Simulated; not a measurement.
# OI2Rb4, HSE06: a self-consistent calculation at fixed positions

Program: an electronic-structure code (development build), plane waves with its own PAW datasets. The cell is a known structure type with other elements put in, at an estimated volume. It was generated, and needn't be a real material.

## Input

Lengths are in Å, energies in eV and positions fractional. Keys for the starting density, mixing and convergence are left out.

```yaml
crystal:
  lattice:
    - [0.0, 5.50763, 0.0]
    - [5.50763, 0.0, 0.0]
    - [2.753815, 2.753815, -9.080706]
  atoms:
    - { symbol: O, position: [0.0, 0.0, 0.0] }
    - { symbol: I, position: [0.3481, 0.3481, 0.3038] }
    - { symbol: I, position: [0.6519, 0.6519, 0.6962] }
    - { symbol: Rb, position: [0.1519, 0.1519, 0.6962] }
    - { symbol: Rb, position: [0.8481, 0.8481, 0.3038] }
    - { symbol: Rb, position: [0.5, 0.0, 0.0] }
    - { symbol: Rb, position: [0.0, 0.5, 0.0] }
kpoints:
  mp_grid: { grid: [2, 2, 1], shift: [0, 0, 0] }
magnetization:
  spin_polarized: false
scf:
  occupations: { method: fermi_dirac }
hamiltonian:
  pseudopotentials: { kind: paw }
  xc: hse06
basis:
  ecutwfc: 420
```

## Result

The hybrid ran on the mesh above. Its free energy and density were then corrected to a 4×4×2 mesh, by adding the change that a PBE run showed between the two meshes.

- Free energy: -28688.4076 eV per cell, -4098.3439 eV per atom (its zero depends on the PAW datasets)
- Valence electrons: 76
- k-points at the start of the run: 3
- Spin: not polarised

Electrons near each atom are the smooth valence density's integral over a sphere (radii in Å: O 0.95, I 1.40, Rb 1.40). The spheres may overlap, only waves up to 11 Å⁻¹ are summed, and the values aren't ionic charges.

| Atom | Electrons |
|---|---|
| O 1 | 5.58 |
| I 2 | 15.14 |
| I 3 | 15.14 |
| Rb 4 | 7.47 |
| Rb 5 | 7.47 |
| Rb 6 | 7.50 |
| Rb 7 | 7.50 |

Long-wave Fourier components of the smooth valence density, as its integral over the cell times exp(-iG·r), in electrons:

| h k l | d, Å | Re | Im |
|---|---|---|---|
| 0 0 1 | 9.081 | 6.32 | 0.00 |
| 0 1 0 | 5.271 | -2.72 | 0.00 |
| 0 1 1 | 5.271 | -2.72 | 0.00 |
| 1 0 0 | 5.271 | -2.72 | 0.00 |
| 1 0 1 | 5.271 | -2.72 | 0.00 |
| 0 0 2 | 4.540 | -12.2 | 0.00 |
| 0 1 2 | 4.074 | 19.0 | 0.00 |
| 0 1 -1 | 4.074 | 19.1 | 0.00 |
| 1 0 2 | 4.074 | 19.0 | 0.00 |
| 1 0 -1 | 4.074 | 19.1 | 0.00 |
| 1 1 1 | 3.894 | 30.1 | 0.00 |
| 1 -1 0 | 3.894 | 30.1 | 0.00 |
| 1 1 0 | 3.579 | -16.1 | 0.00 |
| 1 1 2 | 3.579 | -16.1 | 0.00 |

This state isn't known to be the ground state.
